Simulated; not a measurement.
# O4In2Ag2Bi, PBE: a self-consistent calculation at fixed positions

Program: an electronic-structure code (development build), plane waves with its own PAW datasets. The cell is a crystal's, with a point defect. It was generated, and needn't be a real material.

## Input

Lengths are in Å, energies in eV and positions fractional. Keys for the starting density, mixing and convergence are left out.

```yaml
crystal:
  lattice:
    - [1.827834, 3.161678, -0.001508]
    - [-1.856792, 3.178397, 0.000359]
    - [-0.007065, -0.002511, 13.894652]
  atoms:
    - { symbol: O, position: [0.348429, 0.313794, 0.077034] }
    - { symbol: O, position: [0.716579, 0.657221, 0.57235] }
    - { symbol: O, position: [0.423902, 0.254287, 0.41638] }
    - { symbol: O, position: [0.63398, 0.763308, 0.928319] }
    - { symbol: In, position: [0.916124, 0.097464, 0.005386] }
    - { symbol: In, position: [0.055434, 0.940105, 0.501378] }
    - { symbol: Ag, position: [0.306765, 0.305963, 0.252143] }
    - { symbol: Ag, position: [0.744751, 0.625221, 0.753521] }
    - { symbol: Bi, position: [0.605651, 0.688633, 0.398007] }
kpoints:
  mp_grid: { grid: [6, 6, 2], shift: [0.5, 0.5, 0.0] }
magnetization:
  spin_polarized: false
scf:
  occupations: { method: fermi_dirac }
  lower_state_search: "off"
hamiltonian:
  pseudopotentials: { kind: paw }
  xc: pbe
basis:
  ecutwfc: 420
```

## Result

- Free energy: -41029.8040 eV per cell, -4558.8671 eV per atom (its zero depends on the PAW datasets)
- Energy extrapolated to zero smearing: -41029.7639 eV per cell
- Valence electrons: 103
- k-points at the start of the run: 36
- Spin: not polarised

Electrons near each atom are the smooth valence density's integral over a sphere (radii in Å: O 0.95, In 1.40, Ag 1.40, Bi 1.40). The spheres may overlap, only waves up to 11 Å⁻¹ are summed, and the values aren't ionic charges.

| Atom | Electrons |
|---|---|
| O 1 | 5.53 |
| O 2 | 5.55 |
| O 3 | 5.99 |
| O 4 | 5.47 |
| In 5 | 11.31 |
| In 6 | 12.00 |
| Ag 7 | 17.94 |
| Ag 8 | 17.74 |
| Bi 9 | 13.83 |

Long-wave Fourier components of the smooth valence density, as its integral over the cell times exp(-iG·r), in electrons:

| h k l | d, Å | Re | Im |
|---|---|---|---|
| 0 0 1 | 13.895 | -11.2 | -9.50 |
| 0 0 2 | 6.947 | 4.88 | 13.0 |
| 0 0 3 | 4.631 | 4.09 | -11.3 |
| 0 0 4 | 3.474 | 30.2 | 1.30 |
| 0 1 0 | 3.198 | -7.35 | 2.83 |
| 1 0 0 | 3.173 | -8.22 | 9.22 |
| 1 1 0 | 3.170 | -17.0 | -7.54 |
| 0 1 1 | 3.117 | -22.3 | -15.2 |
| 0 1 -1 | 3.116 | 27.4 | -9.07 |
| 1 0 -1 | 3.094 | 31.8 | -8.65 |
| 1 0 1 | 3.093 | -24.3 | 9.71 |
| 1 1 -1 | 3.091 | -18.7 | 4.31 |
| 1 1 1 | 3.090 | 20.4 | 6.63 |
| 0 1 2 | 2.906 | 15.5 | 3.59 |

This state isn't known to be the ground state.
